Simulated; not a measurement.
# Li2B2O4, a composed functional: a self-consistent calculation at fixed positions

Program: an electronic-structure code (development build), plane waves with its own PAW datasets. The cell is strained, with displaced atoms. It was generated, and needn't be a real material.

## Input

Lengths are in Å, energies in eV and positions fractional. Keys for the starting density, mixing and convergence are left out.

```yaml
crystal:
  lattice:
    - [0.019543, 4.060374, 0.105756]
    - [4.101824, 0.019543, -0.021936]
    - [2.077703, 1.957906, -3.216094]
  atoms:
    - { symbol: Li, position: [0.50546, 0.514158, 0.988722] }
    - { symbol: Li, position: [0.246919, 0.728066, 0.494608] }
    - { symbol: B, position: [0.020573, 0.006264, 0.992464] }
    - { symbol: B, position: [0.73323, 0.254308, 0.52095] }
    - { symbol: O, position: [0.384902, 0.278164, 0.741636] }
    - { symbol: O, position: [0.70291, 0.114791, 0.272585] }
    - { symbol: O, position: [0.875064, 0.964525, 0.735531] }
    - { symbol: O, position: [0.035085, 0.607915, 0.24693] }
kpoints:
  mp_grid: { grid: [5, 5, 6], shift: [0.5, 0.5, 0.5] }
magnetization:
  spin_polarized: false
scf:
  occupations: { method: fermi_dirac, width: 0.0133 }
  lower_state_search: "off"
hamiltonian:
  pseudopotentials: { kind: paw }
  xc: { exchange: b88, correlation: lda }
basis:
  ecutwfc: 420
```

## Result

- Free energy: -3050.1673 eV per cell, -381.2709 eV per atom (its zero depends on the PAW datasets)
- Energy extrapolated to zero smearing: -3050.1673 eV per cell
- Valence electrons: 36
- k-points at the start of the run: 75
- Spin: not polarised

Electrons near each atom are the smooth valence density's integral over a sphere (radii in Å: Li 1.40, B 1.15, O 0.95). The spheres may overlap, only waves up to 11 Å⁻¹ are summed, and the values aren't ionic charges.

| Atom | Electrons |
|---|---|
| Li 1 | 4.15 |
| Li 2 | 4.15 |
| B 3 | 4.74 |
| B 4 | 5.84 |
| O 5 | 6.17 |
| O 6 | 6.00 |
| O 7 | 6.08 |
| O 8 | 6.08 |

Long-wave Fourier components of the smooth valence density, as the integral over the cell of the density times exp(-iG·r), in electrons:

| h k l | d, Å | Re | Im |
|---|---|---|---|
| 1 0 0 | 3.525 | 2.45 | 3.19 |
| 0 1 1 | 3.487 | 2.55 | 4.23 |
| 0 1 0 | 3.453 | 2.87 | -3.18 |
| 1 0 1 | 3.366 | 2.67 | -3.88 |
| 0 0 1 | 3.255 | -1.28 | 0.29 |
| 1 1 1 | 2.899 | -0.44 | -0.54 |
| 1 -1 0 | 2.870 | -0.53 | 0.07 |
| 1 -1 -1 | 2.201 | 3.78 | -12.5 |
| 1 1 0 | 2.196 | 3.70 | 12.1 |
| 1 1 2 | 2.134 | 5.08 | -10.9 |
| 1 -1 1 | 2.107 | 4.72 | 11.1 |
| 0 2 1 | 2.051 | -4.98 | -0.82 |
| 2 0 1 | 2.028 | -5.06 | -0.07 |
| 1 0 -1 | 1.955 | -2.93 | 2.95 |

This state isn't known to be the ground state.
